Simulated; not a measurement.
# Bi2Sr4, r2SCAN: a self-consistent calculation at fixed positions

Program: an electronic-structure code (development build), plane waves with its own PAW datasets. The cell is a crystal's, with a point defect. It was generated, and needn't be a real material.

## Input

Lengths are in Å, energies in eV and positions fractional. Keys for the starting density, mixing and convergence are left out.

```yaml
crystal:
  lattice:
    - [-5.0e-05, 4.924984, 0.002994]
    - [4.907069, -5.0e-05, -0.002768]
    - [2.458394, 2.457185, -8.697215]
  atoms:
    - { symbol: Bi, position: [0.530823, 0.036085, 0.984869] }
    - { symbol: Sr, position: [0.018971, 0.499137, 0.991705] }
    - { symbol: Sr, position: [0.347381, 0.325412, 0.338066] }
    - { symbol: Sr, position: [0.662964, 0.688782, 0.663666] }
    - { symbol: Bi, position: [0.130651, 0.171099, 0.712876] }
    - { symbol: Sr, position: [0.834345, 0.871492, 0.289192] }
kpoints:
  mp_grid: { grid: [4, 4, 2], shift: [0.5, 0.0, 0.5] }
magnetization:
  spin_polarized: false
scf:
  occupations: { method: gaussian, width: 0.0418 }
  lower_state_search: "off"
hamiltonian:
  pseudopotentials: { kind: paw }
  xc: r2scan
basis:
  ecutwfc: 500
```

## Result

- Free energy: -39044.4470 eV per cell, -6507.4078 eV per atom (its zero depends on the PAW datasets)
- Energy extrapolated to zero smearing: -39044.4452 eV per cell
- Valence electrons: 70
- k-points at the start of the run: 16
- Spin: not polarised

Electrons near each atom are the smooth valence density's integral over a sphere (radii in Å: Bi 1.40, Sr 1.40). The spheres may overlap, only waves up to 11 Å⁻¹ are summed, and the values aren't ionic charges.

| Atom | Electrons |
|---|---|
| Bi 1 | 12.97 |
| Sr 2 | 8.09 |
| Sr 3 | 8.07 |
| Sr 4 | 8.02 |
| Bi 5 | 12.97 |
| Sr 6 | 8.12 |

Long-wave Fourier components of the smooth valence density, as the integral over the cell of the density times exp(-iG·r), in electrons:

| h k l | d, Å | Re | Im |
|---|---|---|---|
| 0 0 1 | 8.697 | 7.99 | 6.65 |
| 1 0 0 | 4.740 | -0.52 | -0.84 |
| 1 0 1 | 4.737 | 0.91 | 5.60 |
| 0 1 1 | 4.724 | 8.92 | 0.42 |
| 0 1 0 | 4.721 | 8.65 | -7.61 |
| 0 0 2 | 4.349 | -4.21 | 0.81 |
| 1 0 -1 | 3.756 | -6.40 | -1.65 |
| 1 0 2 | 3.751 | -6.79 | -0.18 |
| 0 1 2 | 3.748 | 2.11 | 2.08 |
| 0 1 -1 | 3.744 | 0.62 | -2.88 |
| 1 -1 0 | 3.476 | 9.86 | 4.04 |
| 1 1 1 | 3.476 | 10.8 | 1.74 |
| 1 -1 -1 | 3.230 | -19.3 | -2.94 |
| 1 1 0 | 3.228 | -22.1 | 1.00 |

This state isn't known to be the ground state.
